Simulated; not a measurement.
# SiTm, a composed functional: a self-consistent calculation at fixed positions

Program: an electronic-structure code (development build), plane waves with its own PAW datasets. The cell is a known structure type with other elements put in, at an estimated volume. It was generated, and needn't be a real material.

## Input

Lengths are in Å, energies in eV and positions fractional. Keys for the starting density, mixing and convergence are left out.

```yaml
crystal:
  lattice:
    - [0.0, 2.671225, 2.671225]
    - [2.671225, 0.0, 2.671225]
    - [2.671225, 2.671225, 0.0]
  atoms:
    - { symbol: Si, position: [0.0, 0.0, 0.0] }
    - { symbol: Tm, position: [0.5, 0.5, 0.5] }
kpoints:
  mp_grid: { grid: [6, 6, 6], shift: [0.0, 0.0, 0.0] }
magnetization:
  spin_polarized: false
scf:
  occupations: { method: fermi_dirac }
  lower_state_search: "off"
hamiltonian:
  pseudopotentials: { kind: paw }
  xc: { exchange: pbe, correlation: lda }
basis:
  ecutwfc: 420
```

## Result

- Free energy: -13641.2917 eV per cell, -6820.6459 eV per atom (its zero depends on the PAW datasets)
- Energy extrapolated to zero smearing: -13641.1397 eV per cell
- Valence electrons: 27
- k-points at the start of the run: 16
- Spin: not polarised

Electrons near each atom are the smooth valence density's integral over a sphere (radii in Å: Si 1.40, Tm 1.40). The spheres may overlap, only waves up to 11 Å⁻¹ are summed, and the values aren't ionic charges.

| Atom | Electrons |
|---|---|
| Si 1 | 3.61 |
| Tm 2 | 21.23 |

Long-wave Fourier components of the smooth valence density, as its integral over the cell times exp(-iG·r), in electrons:

| h k l | d, Å | Re | Im |
|---|---|---|---|
| 0 0 1 | 3.084 | -14.8 | 0.00 |
| 0 1 0 | 3.084 | -14.8 | 0.00 |
| 1 0 0 | 3.084 | -14.8 | 0.00 |
| 1 1 1 | 3.084 | -14.8 | 0.00 |
| 0 1 1 | 2.671 | 15.4 | 0.00 |
| 1 0 1 | 2.671 | 15.4 | 0.00 |
| 1 1 0 | 2.671 | 15.4 | 0.00 |
| 0 1 -1 | 1.889 | 10.9 | 0.00 |
| 1 0 -1 | 1.889 | 10.9 | 0.00 |
| 1 1 2 | 1.889 | 10.9 | 0.00 |
| 1 2 1 | 1.889 | 10.9 | 0.00 |
| 1 -1 0 | 1.889 | 10.9 | 0.00 |
| 2 1 1 | 1.889 | 10.9 | 0.00 |
| 0 1 2 | 1.611 | -9.18 | 0.00 |

This state isn't known to be the ground state.
